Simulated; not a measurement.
# Li8S8Rb8, a composed functional: a self-consistent calculation at fixed positions

Program: an electronic-structure code (development build), plane waves with its own PAW datasets. The cell is strained, with displaced atoms. It was generated, and needn't be a real material.

## Input

Lengths are in Å, energies in eV and positions fractional. Keys for the starting density, mixing and convergence are left out.

```yaml
crystal:
  lattice:
    - [4.342143, 0.148274, -7.198009]
    - [0.048457, 8.405881, -0.151283]
    - [4.242962, -0.099817, 7.137529]
  atoms:
    - { symbol: Li, position: [0.992921, 0.001554, 0.991607] }
    - { symbol: Li, position: [0.006272, 0.486906, 0.017403] }
    - { symbol: Li, position: [0.508112, 0.004998, 0.486576] }
    - { symbol: Li, position: [0.500669, 0.489184, 0.501902] }
    - { symbol: Li, position: [0.230561, 0.232891, 0.210722] }
    - { symbol: Li, position: [0.262903, 0.748898, 0.255578] }
    - { symbol: Li, position: [0.74115, 0.219479, 0.725795] }
    - { symbol: Li, position: [0.77532, 0.742267, 0.732388] }
    - { symbol: S, position: [0.385628, 0.263627, 0.567671] }
    - { symbol: S, position: [0.410067, 0.762437, 0.588522] }
    - { symbol: S, position: [0.927637, 0.215756, 0.126563] }
    - { symbol: S, position: [0.91164, 0.754297, 0.100828] }
    - { symbol: S, position: [0.347326, 0.992841, 0.180434] }
    - { symbol: S, position: [0.335968, 0.523054, 0.156655] }
    - { symbol: S, position: [0.832945, 0.996176, 0.656824] }
    - { symbol: S, position: [0.844308, 0.504691, 0.636666] }
    - { symbol: Rb, position: [0.167279, 0.229885, 0.813385] }
    - { symbol: Rb, position: [0.18201, 0.763493, 0.819988] }
    - { symbol: Rb, position: [0.685926, 0.235162, 0.351669] }
    - { symbol: Rb, position: [0.663672, 0.735975, 0.335453] }
    - { symbol: Rb, position: [0.064367, 0.002169, 0.388453] }
    - { symbol: Rb, position: [0.05278, 0.510837, 0.398783] }
    - { symbol: Rb, position: [0.568059, 0.014789, 0.910472] }
    - { symbol: Rb, position: [0.596514, 0.486502, 0.920957] }
kpoints:
  mp_grid: { grid: [3, 2, 3], shift: [0.5, 0.5, 0.5] }
magnetization:
  spin_polarized: false
scf:
  occupations: { method: fermi_dirac }
  lower_state_search: "off"
hamiltonian:
  pseudopotentials: { kind: paw }
  xc: { exchange: r2scan, correlation: pbe }
basis:
  ecutwfc: 500
```

## Result

- Free energy: -35141.1550 eV per cell, -1464.2148 eV per atom (its zero depends on the PAW datasets)
- Energy extrapolated to zero smearing: -35141.1550 eV per cell
- Valence electrons: 144
- k-points at the start of the run: 9
- Spin: not polarised

Electrons near each atom are the smooth valence density's integral over a sphere (radii in Å: Li 1.40, S 1.32, Rb 1.40). The spheres may overlap, only waves up to 11 Å⁻¹ are summed, and the values aren't ionic charges.

| Atom | Electrons |
|---|---|
| Li 1 | 2.98 |
| Li 2 | 2.70 |
| Li 3 | 3.05 |
| Li 4 | 2.87 |
| Li 5 | 3.02 |
| Li 6 | 3.11 |
| Li 7 | 2.90 |
| Li 8 | 2.92 |
| S 9 | 5.39 |
| S 10 | 5.38 |
| S 11 | 5.49 |
| S 12 | 5.41 |
| S 13 | 5.47 |
| S 14 | 5.41 |
| S 15 | 5.50 |
| S 16 | 5.42 |
| Rb 17 | 7.51 |
| Rb 18 | 7.52 |
| Rb 19 | 7.54 |
| Rb 20 | 7.55 |
| Rb 21 | 7.60 |
| Rb 22 | 7.54 |
| Rb 23 | 7.51 |
| Rb 24 | 7.51 |

Long-wave Fourier components of the smooth valence density, as the integral over the cell of the density times exp(-iG·r), in electrons:

| h k l | d, Å | Re | Im |
|---|---|---|---|
| 0 1 0 | 8.402 | 3.73 | 0.23 |
| 1 0 0 | 7.408 | 2.02 | 0.94 |
| 0 0 1 | 7.320 | -3.93 | -3.70 |
| 1 0 -1 | 7.164 | 6.17 | -0.02 |
| 1 1 0 | 5.635 | 1.34 | -2.27 |
| 1 1 -1 | 5.548 | 3.50 | 0.84 |
| 0 1 -1 | 5.543 | 0.58 | -0.54 |
| 0 1 1 | 5.496 | 2.17 | 0.96 |
| 1 -1 0 | 5.482 | -0.52 | -0.44 |
| 1 -1 -1 | 5.359 | -0.55 | -0.75 |
| 1 0 1 | 4.292 | 0.23 | -6.03 |
| 0 2 0 | 4.201 | 0.72 | -5.73 |
| 2 0 -1 | 4.198 | -0.68 | 1.49 |
| 1 0 -2 | 4.149 | -3.68 | 6.20 |

This state isn't known to be the ground state.
